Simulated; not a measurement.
# CSnH6, LC-ωPBE: a self-consistent calculation at fixed positions

Program: an electronic-structure code (development build), plane waves with its own PAW datasets. The system is an isolated atom, molecule or cluster in a periodic box.

## Input

Lengths are in Å, energies in eV and positions fractional. Keys for the starting density, mixing and convergence are left out.

```yaml
crystal:
  lattice:
    - [11.939306, 0.0, 0.0]
    - [0.0, 12.011664, 0.0]
    - [0.0, 0.0, 12.153532]
  atoms:
    - { symbol: C, position: [0.428761951, 0.442438906, 0.424999893] }
    - { symbol: Sn, position: [0.518257634, 0.542480224, 0.543873633] }
    - { symbol: H, position: [0.477633937, 0.444399466, 0.345903411] }
    - { symbol: H, position: [0.352109935, 0.474070982, 0.425706216] }
    - { symbol: H, position: [0.428795028, 0.349988832, 0.454873119] }
    - { symbol: H, position: [0.442433297, 0.650011168, 0.588328748] }
    - { symbol: H, position: [0.554909781, 0.451901804, 0.654096589] }
    - { symbol: H, position: [0.647890065, 0.574734327, 0.489746547] }
kpoints:
  mp_grid: { grid: [1, 1, 1], shift: [0, 0, 0] }
magnetization:
  spin_polarized: false
scf:
  occupations: { method: fixed }
hamiltonian:
  pseudopotentials: { kind: paw }
  xc: lc_wpbe
basis:
  ecutwfc: 420
```

## Result

- Free energy: -6369.3264 eV per cell, -796.1658 eV per atom (its zero depends on the PAW datasets)
- Valence electrons: 24
- k-points at the start of the run: 1
- Spin: not polarised

Electrons near each atom are the smooth valence density's integral over a sphere (radii in Å: C 1.06, Sn 1.40, H 0.66). The spheres may overlap, only waves up to 11 Å⁻¹ are summed, and the values aren't ionic charges.

| Atom | Electrons |
|---|---|
| C 1 | 4.42 |
| Sn 2 | 12.57 |
| H 3 | 0.83 |
| H 4 | 1.01 |
| H 5 | 0.78 |
| H 6 | 0.68 |
| H 7 | 0.64 |
| H 8 | 0.66 |

Long-wave Fourier components of the smooth valence density, as its integral over the cell times exp(-iG·r), in electrons:

| h k l | d, Å | Re | Im |
|---|---|---|---|
| 0 0 1 | 12.153 | -21.1 | 1.68 |
| 0 1 0 | 12.012 | -21.4 | 1.81 |
| 1 0 0 | 11.939 | -21.6 | -0.66 |
| 0 1 1 | 8.543 | 16.6 | -3.45 |
| 0 1 -1 | 8.543 | 21.0 | -0.45 |
| 1 0 1 | 8.517 | 17.2 | -1.43 |
| 1 0 -1 | 8.517 | 20.8 | 2.36 |
| 1 1 0 | 8.468 | 17.9 | -1.39 |
| 1 -1 0 | 8.468 | 20.8 | 2.13 |
| 1 1 1 | 6.948 | -11.9 | 3.97 |
| 1 1 -1 | 6.948 | -19.3 | -0.67 |
| 1 -1 1 | 6.948 | -18.7 | -1.01 |
| 1 -1 -1 | 6.948 | -18.0 | -3.20 |
| 0 0 2 | 6.077 | 14.2 | -2.92 |

This state isn't known to be the ground state.
